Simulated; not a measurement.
# ThB6, PBE: a self-consistent calculation at fixed positions

Program: an electronic-structure code (development build), plane waves with its own PAW datasets. The cell is a known structure type with other elements put in, then strained and with its atoms displaced. It was generated, and needn't be a real material.

## Input

Lengths are in Å, energies in eV and positions fractional. Keys for the starting density, mixing and convergence are left out.

```yaml
crystal:
  lattice:
    - [4.140662, 0.003956, -0.002164]
    - [0.003956, 4.151933, -0.006738]
    - [-0.002164, -0.006738, 4.152909]
  atoms:
    - { symbol: Th, position: [0.984684, 0.018444, 0.012401] }
    - { symbol: B, position: [0.189508, 0.4675, 0.464479] }
    - { symbol: B, position: [0.519672, 0.171294, 0.495148] }
    - { symbol: B, position: [0.769942, 0.476724, 0.478561] }
    - { symbol: B, position: [0.486472, 0.791646, 0.500729] }
    - { symbol: B, position: [0.503142, 0.474791, 0.184476] }
    - { symbol: B, position: [0.479079, 0.504091, 0.775034] }
kpoints:
  mp_grid: { grid: [4, 4, 4], shift: [0.5, 0.5, 0.5] }
magnetization:
  spin_polarized: false
scf:
  occupations: { method: gaussian, width: 0.0369 }
  lower_state_search: "off"
hamiltonian:
  pseudopotentials: { kind: paw }
  xc: pbe
basis:
  ecutwfc: 420
```

## Result

- Free energy: -14171.6777 eV per cell, -2024.5254 eV per atom (its zero depends on the PAW datasets)
- Energy extrapolated to zero smearing: -14171.6749 eV per cell
- Valence electrons: 30
- k-points at the start of the run: 32
- Spin: not polarised

Electrons near each atom are the smooth valence density's integral over a sphere (radii in Å: Th 1.40, B 1.15). The spheres may overlap, only waves up to 11 Å⁻¹ are summed, and the values aren't ionic charges.

| Atom | Electrons |
|---|---|
| Th 1 | 8.54 |
| B 2 | 3.45 |
| B 3 | 3.67 |
| B 4 | 3.78 |
| B 5 | 3.65 |
| B 6 | 3.59 |
| B 7 | 3.62 |

Long-wave Fourier components of the smooth valence density, as its integral over the cell times exp(-iG·r), in electrons:

| h k l | d, Å | Re | Im |
|---|---|---|---|
| 0 0 1 | 4.153 | -0.61 | -1.16 |
| 0 1 0 | 4.152 | -0.23 | -1.59 |
| 1 0 0 | 4.141 | -0.78 | 0.61 |
| 0 1 -1 | 2.941 | 4.93 | -0.23 |
| 1 1 0 | 2.935 | 4.88 | -0.10 |
| 1 0 -1 | 2.934 | 4.73 | 0.65 |
| 0 1 1 | 2.931 | 4.01 | -0.12 |
| 1 0 1 | 2.931 | 5.03 | -0.38 |
| 1 -1 0 | 2.929 | 4.30 | 0.97 |
| 1 1 -1 | 2.400 | 3.63 | 0.25 |
| 1 -1 1 | 2.395 | 3.75 | 0.31 |
| 1 1 1 | 2.393 | 3.80 | 0.31 |
| 1 -1 -1 | 2.392 | 4.20 | 0.30 |
| 0 0 2 | 2.076 | 2.66 | -0.01 |

This state isn't known to be the ground state.
